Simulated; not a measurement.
# Li2PbSiS4, BLYP: a self-consistent calculation at fixed positions

Program: an electronic-structure code (development build), plane waves with its own PAW datasets. The cell is strained, with displaced atoms. It was generated, and needn't be a real material.

## Input

Lengths are in Å, energies in eV and positions fractional. Keys for the starting density, mixing and convergence are left out.

```yaml
crystal:
  lattice:
    - [-3.255514, 3.13921, 3.863344]
    - [3.216933, -3.152929, 3.842569]
    - [3.253988, 3.151402, -3.874807]
  atoms:
    - { symbol: Li, position: [0.740619, 0.253524, 0.512484] }
    - { symbol: Li, position: [0.231119, 0.733792, 0.502159] }
    - { symbol: Pb, position: [0.489767, 0.474712, 0.001015] }
    - { symbol: Si, position: [0.976314, 0.006627, 0.991392] }
    - { symbol: S, position: [0.350151, 0.350839, 0.369409] }
    - { symbol: S, position: [0.670976, 0.030859, 0.020244] }
    - { symbol: S, position: [0.965173, 0.951421, 0.598275] }
    - { symbol: S, position: [0.03094, 0.645892, 0.987277] }
kpoints:
  mp_grid: { grid: [4, 4, 4], shift: [0.5, 0.5, 0.0] }
magnetization:
  spin_polarized: false
scf:
  occupations: { method: fermi_dirac, width: 0.11 }
  lower_state_search: "off"
hamiltonian:
  pseudopotentials: { kind: paw }
  xc: blyp
basis:
  ecutwfc: 420
```

## Result

- Free energy: -16617.7472 eV per cell, -2077.2184 eV per atom (its zero depends on the PAW datasets)
- Energy extrapolated to zero smearing: -16617.7472 eV per cell
- Valence electrons: 48
- k-points at the start of the run: 32
- Spin: not polarised

Electrons near each atom are the smooth valence density's integral over a sphere (radii in Å: Li 1.40, Pb 1.40, Si 1.40, S 1.32). The spheres may overlap, only waves up to 11 Å⁻¹ are summed, and the values aren't ionic charges.

| Atom | Electrons |
|---|---|
| Li 1 | 2.95 |
| Li 2 | 2.88 |
| Pb 3 | 11.82 |
| Si 4 | 4.27 |
| S 5 | 5.49 |
| S 6 | 5.64 |
| S 7 | 5.45 |
| S 8 | 5.44 |

Long-wave Fourier components of the smooth valence density, as its integral over the cell times exp(-iG·r), in electrons:

| h k l | d, Å | Re | Im |
|---|---|---|---|
| 1 0 -1 | 4.980 | -5.03 | -0.90 |
| 0 1 0 | 4.931 | -5.13 | -1.34 |
| 0 1 -1 | 4.882 | -4.19 | -1.50 |
| 1 0 0 | 4.864 | -4.04 | 0.09 |
| 1 -1 0 | 4.512 | 10.3 | -0.68 |
| 0 0 1 | 4.509 | 9.88 | -0.59 |
| 1 1 -1 | 3.853 | 0.15 | 1.67 |
| 1 -1 -1 | 3.235 | 3.63 | 0.76 |
| 1 -1 1 | 3.145 | 4.92 | -0.40 |
| 1 1 -2 | 2.943 | 11.6 | 10.5 |
| 2 0 -1 | 2.936 | 10.3 | -6.06 |
| 0 2 -1 | 2.924 | 11.0 | -5.20 |
| 1 1 0 | 2.916 | 11.2 | 10.7 |
| 1 0 -2 | 2.704 | -6.93 | 4.19 |

This state isn't known to be the ground state.
